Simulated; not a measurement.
# Zn2P2CaBi2O2Br2, PBE: a self-consistent calculation at fixed positions

Program: an electronic-structure code (development build), plane waves with its own PAW datasets. The cell is a stack of two films. It was generated, and needn't be a real material.

## Input

Lengths are in Å, energies in eV and positions fractional. Keys for the starting density, mixing and convergence are left out.

```yaml
crystal:
  lattice:
    - [6.605898, 0.132109, 0.006834]
    - [0.076488, 4.051854, -0.039068]
    - [0.007776, -0.076774, 7.750684]
  atoms:
    - { symbol: Zn, position: [0.00431, 0.614478, 0.077809] }
    - { symbol: Zn, position: [0.732984, 0.133775, 0.235109] }
    - { symbol: P, position: [0.631008, 0.622385, 0.072697] }
    - { symbol: P, position: [0.09846, 0.119629, 0.232887] }
    - { symbol: Ca, position: [0.374741, 0.613453, 0.38786] }
    - { symbol: Bi, position: [0.925819, 0.199317, 0.852319] }
    - { symbol: Bi, position: [0.6686, 0.692241, 0.607186] }
    - { symbol: O, position: [0.797808, 0.210312, 0.60821] }
    - { symbol: O, position: [0.794602, 0.716223, 0.851795] }
    - { symbol: Br, position: [0.451252, 0.197347, 0.852241] }
    - { symbol: Br, position: [0.114239, 0.712017, 0.606409] }
kpoints:
  mp_grid: { grid: [3, 5, 3], shift: [0.0, 0.5, 0.5] }
magnetization:
  spin_polarized: false
scf:
  occupations: { method: fermi_dirac }
  lower_state_search: "off"
hamiltonian:
  pseudopotentials: { kind: paw }
  xc: pbe
basis:
  ecutwfc: 420
```

## Result

- Free energy: -41455.4462 eV per cell, -3768.6769 eV per atom (its zero depends on the PAW datasets)
- Energy extrapolated to zero smearing: -41455.4113 eV per cell
- Valence electrons: 100
- k-points at the start of the run: 23
- Spin: not polarised

Electrons near each atom are the smooth valence density's integral over a sphere (radii in Å: Zn 1.40, P 1.39, Ca 1.40, Bi 1.40, O 0.95, Br 1.40). The spheres may overlap, only waves up to 11 Å⁻¹ are summed, and the values aren't ionic charges.

| Atom | Electrons |
|---|---|
| Zn 1 | 11.55 |
| Zn 2 | 11.33 |
| P 3 | 4.51 |
| P 4 | 4.48 |
| Ca 5 | 8.74 |
| Bi 6 | 13.04 |
| Bi 7 | 13.03 |
| O 8 | 5.75 |
| O 9 | 5.80 |
| Br 10 | 6.12 |
| Br 11 | 6.26 |

Long-wave Fourier components of the smooth valence density, as its integral over the cell times exp(-iG·r), in electrons:

| h k l | d, Å | Re | Im |
|---|---|---|---|
| 0 0 1 | 7.750 | 3.90 | 7.35 |
| 1 0 0 | 6.602 | 11.6 | 27.2 |
| 1 0 1 | 5.032 | 6.78 | 6.23 |
| 1 0 -1 | 5.019 | 24.2 | -0.36 |
| 0 1 0 | 4.049 | -5.78 | 3.55 |
| 0 0 2 | 3.875 | -5.23 | -6.21 |
| 0 1 -1 | 3.618 | 1.83 | -7.80 |
| 0 1 1 | 3.560 | 0.24 | -7.82 |
| 1 1 0 | 3.513 | 6.41 | 1.41 |
| 1 -1 0 | 3.393 | -4.73 | 10.8 |
| 1 0 2 | 3.346 | 10.3 | -12.1 |
| 1 0 -2 | 3.338 | -8.23 | -2.54 |
| 2 0 0 | 3.301 | -3.23 | 2.80 |
| 1 1 -1 | 3.219 | -22.0 | 11.7 |

This state isn't known to be the ground state.
